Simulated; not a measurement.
# Ga4Pr2Pt4, PBE: a self-consistent calculation at fixed positions

Program: an electronic-structure code (development build), plane waves with its own PAW datasets. The cell is a known structure type with other elements put in, at an estimated volume. It was generated, and needn't be a real material.

## Input

Lengths are in Å, energies in eV and positions fractional. Keys for the starting density, mixing and convergence are left out.

```yaml
crystal:
  lattice:
    - [0.0, 4.3342777, 0.0]
    - [8.6685554, 0.0, 0.0]
    - [2.16713835, 2.16713835, -4.99585837]
  atoms:
    - { symbol: Ga, position: [0.375, 0.1875, 0.25], spin: 0.0 }
    - { symbol: Ga, position: [0.375, 0.6875, 0.25], spin: 0.0 }
    - { symbol: Ga, position: [0.625, 0.3125, 0.75], spin: 0.0 }
    - { symbol: Ga, position: [0.625, 0.8125, 0.75], spin: 0.0 }
    - { symbol: Pr, position: [0.0, 0.0, 0.0], spin: 2.0 }
    - { symbol: Pr, position: [0.0, 0.5, 0.0], spin: 2.0 }
    - { symbol: Pt, position: [0.75, 0.125, 0.5], spin: 0.0 }
    - { symbol: Pt, position: [0.75, 0.625, 0.5], spin: 0.0 }
    - { symbol: Pt, position: [0.25, 0.375, 0.5], spin: 0.0 }
    - { symbol: Pt, position: [0.25, 0.875, 0.5], spin: 0.0 }
kpoints:
  mp_grid: { grid: [5, 3, 4], shift: [0.0, 0.5, 0.5] }
magnetization:
  spin_polarized: true
scf:
  occupations: { method: fermi_dirac }
hamiltonian:
  pseudopotentials: { kind: paw }
  xc: pbe
basis:
  ecutwfc: 420
```

## Result

- Free energy: -79101.8361 eV per cell, -7910.1836 eV per atom (its zero depends on the PAW datasets)
- Energy extrapolated to zero smearing: -79101.6004 eV per cell
- Valence electrons: 150
- k-points at the start of the run: 30 (the crystal's symmetry wasn't imposed)
- Spin: collinear
- Total spin moment of the cell: about 4.6 μB

Electrons near each atom are the smooth valence density's integral over a sphere (radii in Å: Ga 1.40, Pr 1.40, Pt 1.40). The spheres may overlap, only waves up to 11 Å⁻¹ are summed, and the values aren't ionic charges. The spin moments are the program's own, from other spheres that don't overlap.

| Atom | Electrons | Spin moment, μB |
|---|---|---|
| Ga 1 | 12.47 | 0.00 |
| Ga 2 | 12.47 | 0.00 |
| Ga 3 | 12.47 | 0.00 |
| Ga 4 | 12.47 | 0.00 |
| Pr 5 | 10.37 | 2.15 |
| Pr 6 | 10.37 | 2.15 |
| Pt 7 | 17.14 | 0.00 |
| Pt 8 | 17.14 | 0.00 |
| Pt 9 | 17.14 | 0.00 |
| Pt 10 | 17.14 | 0.00 |

Long-wave Fourier components of the smooth valence density, as its integral over the cell times exp(-iG·r), in electrons:

| h k l | d, Å | Re | Im |
|---|---|---|---|
| 0 0 1 | 4.996 | -41.0 | 0.00 |
| 0 2 0 | 3.976 | -13.8 | 0.00 |
| 1 0 0 | 3.976 | -13.8 | 0.00 |
| 0 2 1 | 3.976 | -13.8 | 0.00 |
| 1 0 1 | 3.976 | -13.8 | 0.00 |
| 1 -2 0 | 3.065 | 3.89 | 0.00 |
| 1 2 1 | 3.065 | 3.89 | 0.00 |
| 0 2 -1 | 2.641 | 33.0 | 0.00 |
| 1 0 -1 | 2.641 | 32.9 | 0.00 |
| 0 2 2 | 2.641 | 33.0 | 0.00 |
| 1 0 2 | 2.641 | 33.0 | 0.00 |
| 1 2 0 | 2.612 | 46.5 | 0.00 |
| 1 -2 1 | 2.612 | 46.5 | 0.00 |
| 1 -2 -1 | 2.612 | 46.5 | 0.00 |

This state isn't known to be the ground state. An open f shell has many self-consistent states, and a run often ends in a higher one.
